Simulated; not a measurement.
# InCs2Cl6Na, PBE: a self-consistent calculation at fixed positions

Program: an electronic-structure code (development build), plane waves with its own PAW datasets. The cell is disordered. It was generated, and needn't be a real material.

## Input

Lengths are in Å, energies in eV and positions fractional. Keys for the starting density, mixing and convergence are left out.

```yaml
crystal:
  lattice:
    - [6.43197, 1.723173, -1.049867]
    - [1.1712, 6.569922, -0.267478]
    - [-1.068763, -1.449873, 8.039124]
  atoms:
    - { symbol: In, position: [0.345515, 0.312581, 0.348953] }
    - { symbol: Cs, position: [0.628414, 0.051614, 0.742519] }
    - { symbol: Cs, position: [0.347248, 0.717061, 0.938119] }
    - { symbol: Cl, position: [0.94062, 0.521435, 0.69806] }
    - { symbol: Cl, position: [0.169241, 0.737179, 0.276762] }
    - { symbol: Cl, position: [0.94881, 0.695748, 0.461287] }
    - { symbol: Cl, position: [0.915211, 0.52907, 0.130832] }
    - { symbol: Cl, position: [0.717493, 0.947358, 0.191697] }
    - { symbol: Cl, position: [0.132689, 0.267954, 0.921146] }
    - { symbol: Na, position: [0.983991, 0.125574, 0.489154] }
kpoints:
  mp_grid: { grid: [3, 3, 3], shift: [0.0, 0.0, 0.5] }
magnetization:
  spin_polarized: false
scf:
  occupations: { method: fermi_dirac, width: 0.0255 }
  lower_state_search: "off"
hamiltonian:
  pseudopotentials: { kind: paw }
  xc: pbe
total_charge: 1
basis:
  ecutwfc: 420
```

## Result

- Free energy: -24912.7821 eV per cell, -2491.2782 eV per atom (its zero depends on the PAW datasets)
- Energy extrapolated to zero smearing: -24912.7718 eV per cell
- Valence electrons: 81
- k-points at the start of the run: 14
- Spin: not polarised

Electrons near each atom are the smooth valence density's integral over a sphere (radii in Å: In 1.40, Cs 1.40, Cl 1.28, Na 1.40). The spheres may overlap, only waves up to 11 Å⁻¹ are summed, and the values aren't ionic charges.

| Atom | Electrons |
|---|---|
| In 1 | 11.24 |
| Cs 2 | 6.67 |
| Cs 3 | 6.68 |
| Cl 4 | 6.11 |
| Cl 5 | 6.23 |
| Cl 6 | 6.10 |
| Cl 7 | 6.17 |
| Cl 8 | 6.16 |
| Cl 9 | 6.13 |
| Na 10 | 8.17 |

Long-wave Fourier components of the smooth valence density, as its integral over the cell times exp(-iG·r), in electrons:

| h k l | d, Å | Re | Im |
|---|---|---|---|
| 0 0 1 | 7.751 | -5.65 | -9.43 |
| 0 1 0 | 6.005 | -2.84 | -2.00 |
| 1 0 0 | 5.907 | 15.3 | -5.58 |
| 1 0 -1 | 5.396 | -1.85 | -0.99 |
| 1 1 0 | 5.347 | -13.7 | 12.8 |
| 1 1 -1 | 5.292 | -14.1 | -8.64 |
| 0 1 -1 | 5.036 | -5.79 | 4.36 |
| 0 1 1 | 4.503 | -0.83 | 8.32 |
| 1 0 1 | 4.215 | -13.4 | -1.38 |
| 0 0 2 | 3.876 | -2.09 | 9.39 |
| 1 1 1 | 3.848 | 8.26 | -7.90 |
| 1 1 -2 | 3.787 | 13.8 | -19.1 |
| 1 0 -2 | 3.693 | -8.99 | 1.76 |
| 1 -1 0 | 3.585 | -1.28 | 5.17 |

This state isn't known to be the ground state.
